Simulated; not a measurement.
# Sb2ScSi2, r2SCAN: a self-consistent calculation at fixed positions

Program: an electronic-structure code (development build), plane waves with its own PAW datasets. The cell is a known structure type with other elements put in, then strained and with its atoms displaced. It was generated, and needn't be a real material.

## Input

Lengths are in Å, energies in eV and positions fractional. Keys for the starting density, mixing and convergence are left out.

```yaml
crystal:
  lattice:
    - [-0.002926, 4.535098, -0.006076]
    - [4.52476, -0.002926, 0.000449]
    - [2.260381, 2.273336, -5.403058]
  atoms:
    - { symbol: Sb, position: [0.765299, 0.252607, 0.49136] }
    - { symbol: Sb, position: [0.239696, 0.767479, 0.492496] }
    - { symbol: Sc, position: [0.982202, 0.024121, 0.007455] }
    - { symbol: Si, position: [0.384872, 0.378621, 0.2343] }
    - { symbol: Si, position: [0.602258, 0.618419, 0.749941] }
kpoints:
  mp_grid: { grid: [4, 4, 4], shift: [0.5, 0.5, 0.5] }
magnetization:
  spin_polarized: false
scf:
  occupations: { method: fermi_dirac }
  lower_state_search: "off"
hamiltonian:
  pseudopotentials: { kind: paw }
  xc: r2scan
basis:
  ecutwfc: 500
```

## Result

- Free energy: -16413.9997 eV per cell, -3282.7999 eV per atom (its zero depends on the PAW datasets)
- Energy extrapolated to zero smearing: -16413.9414 eV per cell
- Valence electrons: 49
- k-points at the start of the run: 32
- Spin: not polarised

Electrons near each atom are the smooth valence density's integral over a sphere (radii in Å: Sb 1.40, Sc 1.40, Si 1.40). The spheres may overlap, only waves up to 11 Å⁻¹ are summed, and the values aren't ionic charges.

| Atom | Electrons |
|---|---|
| Sb 1 | 13.27 |
| Sb 2 | 13.27 |
| Sc 3 | 9.21 |
| Si 4 | 3.37 |
| Si 5 | 3.35 |

Long-wave Fourier components of the smooth valence density, as its integral over the cell times exp(-iG·r), in electrons:

| h k l | d, Å | Re | Im |
|---|---|---|---|
| 0 0 1 | 5.400 | -15.7 | -1.67 |
| 1 0 1 | 4.185 | 3.32 | 0.19 |
| 1 0 0 | 4.177 | 6.30 | 0.73 |
| 0 1 0 | 4.174 | 5.71 | -1.29 |
| 0 1 1 | 4.173 | 3.54 | -1.74 |
| 1 -1 0 | 3.205 | -9.68 | 0.93 |
| 1 1 1 | 3.201 | -9.67 | 0.19 |
| 1 0 2 | 2.823 | 8.34 | 0.37 |
| 0 1 -1 | 2.817 | 6.24 | -0.57 |
| 0 1 2 | 2.817 | 7.72 | -1.30 |
| 1 0 -1 | 2.816 | 5.40 | 1.03 |
| 1 -1 1 | 2.759 | 21.9 | 2.84 |
| 1 1 2 | 2.756 | 22.1 | -0.44 |
| 1 -1 -1 | 2.754 | 22.0 | 1.73 |

This state isn't known to be the ground state.
